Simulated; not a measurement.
# CdF2, r2SCAN: a self-consistent calculation at fixed positions

Program: an electronic-structure code (development build), plane waves with its own PAW datasets. The cell matches entry 9009006 of the Crystallography Open Database, at 1.048 times its volume per atom.

## Input

Lengths are in Å, energies in eV and positions fractional. Keys for the starting density, mixing and convergence are left out.

```yaml
crystal:
  lattice:
    - [0.0, 2.736037, 2.736037]
    - [2.736037, 0.0, 2.736037]
    - [2.736037, 2.736037, 0.0]
  atoms:
    - { symbol: Cd, position: [0.0, 0.0, 0.0] }
    - { symbol: F, position: [0.25, 0.25, 0.25] }
    - { symbol: F, position: [0.75, 0.75, 0.75] }
kpoints:
  mp_grid: { grid: [6, 6, 6], shift: [0.0, 0.0, 0.0] }
magnetization:
  spin_polarized: false
scf:
  occupations: { method: tetrahedron }
  lower_state_search: "off"
hamiltonian:
  pseudopotentials: { kind: paw }
  xc: r2scan
basis:
  ecutwfc: 500
```

## Result

- Free energy: -9889.3498 eV per cell, -3296.4499 eV per atom (its zero depends on the PAW datasets)
- Valence electrons: 34
- k-points at the start of the run: 16
- Spin: not polarised

Electrons near each atom are the smooth valence density's integral over a sphere (radii in Å: Cd 1.40, F 0.96). The spheres may overlap, only waves up to 11 Å⁻¹ are summed, and the values aren't ionic charges.

| Atom | Electrons |
|---|---|
| Cd 1 | 18.44 |
| F 2 | 6.72 |
| F 3 | 6.72 |

Long-wave Fourier components of the smooth valence density, as its integral over the cell times exp(-iG·r), in electrons:

| h k l | d, Å | Re | Im |
|---|---|---|---|
| 0 0 1 | 3.159 | 13.9 | 0.00 |
| 0 1 0 | 3.159 | 13.9 | 0.00 |
| 1 0 0 | 3.159 | 13.9 | 0.00 |
| 1 1 1 | 3.159 | 13.9 | 0.00 |
| 0 1 1 | 2.736 | 2.15 | 0.00 |
| 1 0 1 | 2.736 | 2.15 | 0.00 |
| 1 1 0 | 2.736 | 2.15 | 0.00 |
| 0 1 -1 | 1.935 | 16.7 | 0.00 |
| 1 0 -1 | 1.935 | 16.7 | 0.00 |
| 1 1 2 | 1.935 | 16.7 | 0.00 |
| 1 2 1 | 1.935 | 16.7 | 0.00 |
| 1 -1 0 | 1.935 | 16.7 | 0.00 |
| 2 1 1 | 1.935 | 16.7 | 0.00 |
| 0 1 2 | 1.650 | 7.11 | 0.00 |

This state isn't known to be the ground state.
